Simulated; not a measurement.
# Zr2Pb2S4O2, PBEsol with spin-orbit coupling: a self-consistent calculation at fixed positions

Program: an electronic-structure code (development build), plane waves with its own PAW datasets. The cell is a known structure type with other elements put in, at an estimated volume. It was generated, and needn't be a real material.

## Input

Lengths are in Å, energies in eV and positions fractional. Keys for the starting density, mixing and convergence are left out.

```yaml
crystal:
  lattice:
    - [3.914815, 0.0, 0.0]
    - [0.0, 3.919909, 0.0]
    - [0.0, 0.0, 12.461047]
  atoms:
    - { symbol: Zr, position: [0.25, 0.25, 0.09587] }
    - { symbol: Zr, position: [0.75, 0.75, 0.90413] }
    - { symbol: Pb, position: [0.25, 0.25, 0.6086] }
    - { symbol: Pb, position: [0.75, 0.75, 0.3914] }
    - { symbol: S, position: [0.25, 0.25, 0.4125] }
    - { symbol: S, position: [0.75, 0.75, 0.5875] }
    - { symbol: S, position: [0.25, 0.25, 0.7944] }
    - { symbol: S, position: [0.75, 0.75, 0.2056] }
    - { symbol: O, position: [0.75, 0.25, 0.0] }
    - { symbol: O, position: [0.25, 0.75, 0.0] }
kpoints:
  mp_grid: { grid: [5, 5, 2], shift: [0.5, 0.5, 0.5] }
magnetization:
  noncollinear: true
  spin_orbit: true
scf:
  occupations: { method: gaussian, width: 0.142 }
hamiltonian:
  pseudopotentials: { kind: paw_fr }
  xc: pbesol
basis:
  ecutwfc: 420
```

## Result

- Free energy: -36510.7634 eV per cell, -3651.0763 eV per atom (its zero depends on the PAW datasets)
- Energy extrapolated to zero smearing: -36510.7266 eV per cell
- Valence electrons: 88
- k-points at the start of the run: 9
- Spin: spinor wavefunctions, with every site's spin moment under 0.01 μB

Electrons near each atom are the smooth valence density's integral over a sphere (radii in Å: Zr 1.40, Pb 1.40, S 1.32, O 0.95). The spheres may overlap, only waves up to 11 Å⁻¹ are summed, and the values aren't ionic charges.

| Atom | Electrons |
|---|---|
| Zr 1 | 9.73 |
| Zr 2 | 9.73 |
| Pb 3 | 12.28 |
| Pb 4 | 12.28 |
| S 5 | 5.41 |
| S 6 | 5.41 |
| S 7 | 5.37 |
| S 8 | 5.37 |
| O 9 | 5.64 |
| O 10 | 5.64 |

Long-wave Fourier components of the smooth valence density, as its integral over the cell times exp(-iG·r), in electrons:

| h k l | d, Å | Re | Im |
|---|---|---|---|
| 0 0 1 | 12.461 | 3.13 | 0.00 |
| 0 0 2 | 6.231 | 19.1 | 0.00 |
| 0 0 3 | 4.154 | 10.5 | 0.00 |
| 0 1 1 | 3.739 | 6.41 | 0.00 |
| 0 1 -1 | 3.739 | -6.41 | 0.00 |
| 1 0 1 | 3.735 | 6.41 | 0.00 |
| 1 0 -1 | 3.735 | -6.41 | 0.00 |
| 0 1 2 | 3.318 | -19.3 | 0.00 |
| 0 1 -2 | 3.318 | 19.3 | 0.00 |
| 1 0 2 | 3.315 | -19.3 | 0.00 |
| 1 0 -2 | 3.315 | 19.3 | 0.00 |
| 0 0 4 | 3.115 | -14.7 | 0.00 |
| 0 1 3 | 2.851 | -6.02 | 0.00 |
| 0 1 -3 | 2.851 | 6.02 | 0.00 |

This state isn't known to be the ground state.
